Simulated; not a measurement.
# Au2NdIn, PBE: a self-consistent calculation at fixed positions

Program: an electronic-structure code (development build), plane waves with its own PAW datasets. The cell is a known structure type with other elements put in, then strained and with its atoms displaced. It was generated, and needn't be a real material.

## Input

Lengths are in Å, energies in eV and positions fractional. Keys for the starting density, mixing and convergence are left out.

```yaml
crystal:
  lattice:
    - [0.000568, 3.318996, 3.394313]
    - [3.500503, -0.040291, 3.435172]
    - [3.418077, 3.27743, 0.042134]
  atoms:
    - { symbol: Au, position: [0.228333, 0.249132, 0.271515] }
    - { symbol: Au, position: [0.793167, 0.700675, 0.819556] }
    - { symbol: Nd, position: [0.995939, 0.963112, 0.026653] }
    - { symbol: In, position: [0.499892, 0.547077, 0.480089] }
kpoints:
  mp_grid: { grid: [5, 5, 5], shift: [0.0, 0.5, 0.0] }
magnetization:
  spin_polarized: true
scf:
  occupations: { method: gaussian, width: 0.0126 }
hamiltonian:
  pseudopotentials: { kind: paw }
  xc: pbe
basis:
  ecutwfc: 420
```

## Result

- Free energy: -39228.7005 eV per cell, -9807.1751 eV per atom (its zero depends on the PAW datasets)
- Energy extrapolated to zero smearing: -39228.7003 eV per cell
- Valence electrons: 65
- k-points at the start of the run: 63
- Spin: collinear
- Total spin moment of the cell: about 3.2 μB

Electrons near each atom are the smooth valence density's integral over a sphere (radii in Å: Au 1.40, Nd 1.40, In 1.40). The spheres may overlap, only waves up to 11 Å⁻¹ are summed, and the values aren't ionic charges. The spin moments are the program's own, from other spheres that don't overlap.

| Atom | Electrons | Spin moment, μB |
|---|---|---|
| Au 1 | 18.03 | 0.00 |
| Au 2 | 18.10 | 0.00 |
| Nd 3 | 11.80 | 3.05 |
| In 4 | 11.68 | 0.00 |

Long-wave Fourier components of the smooth valence density, as the integral over the cell of the density times exp(-iG·r), in electrons:

| h k l | d, Å | Re | Im |
|---|---|---|---|
| 0 1 0 | 3.975 | -4.57 | 4.06 |
| 1 0 0 | 3.914 | 5.19 | -0.18 |
| 1 1 1 | 3.913 | -5.99 | 3.47 |
| 0 0 1 | 3.850 | 3.46 | -3.77 |
| 0 1 1 | 3.458 | -9.94 | 2.44 |
| 1 1 0 | 3.393 | -10.4 | -2.81 |
| 1 0 1 | 3.318 | -6.92 | 8.27 |
| 1 2 1 | 2.451 | 28.9 | -1.99 |
| 1 -1 0 | 2.423 | 27.5 | -3.11 |
| 1 0 -1 | 2.393 | 28.4 | 4.14 |
| 2 1 1 | 2.373 | 26.4 | -4.83 |
| 0 1 -1 | 2.371 | 25.2 | 6.80 |
| 1 1 2 | 2.365 | 25.4 | -8.50 |
| 0 2 1 | 2.102 | 1.17 | 3.40 |

This state isn't known to be the ground state. An open f shell has many self-consistent states, and a run often ends in a higher one.
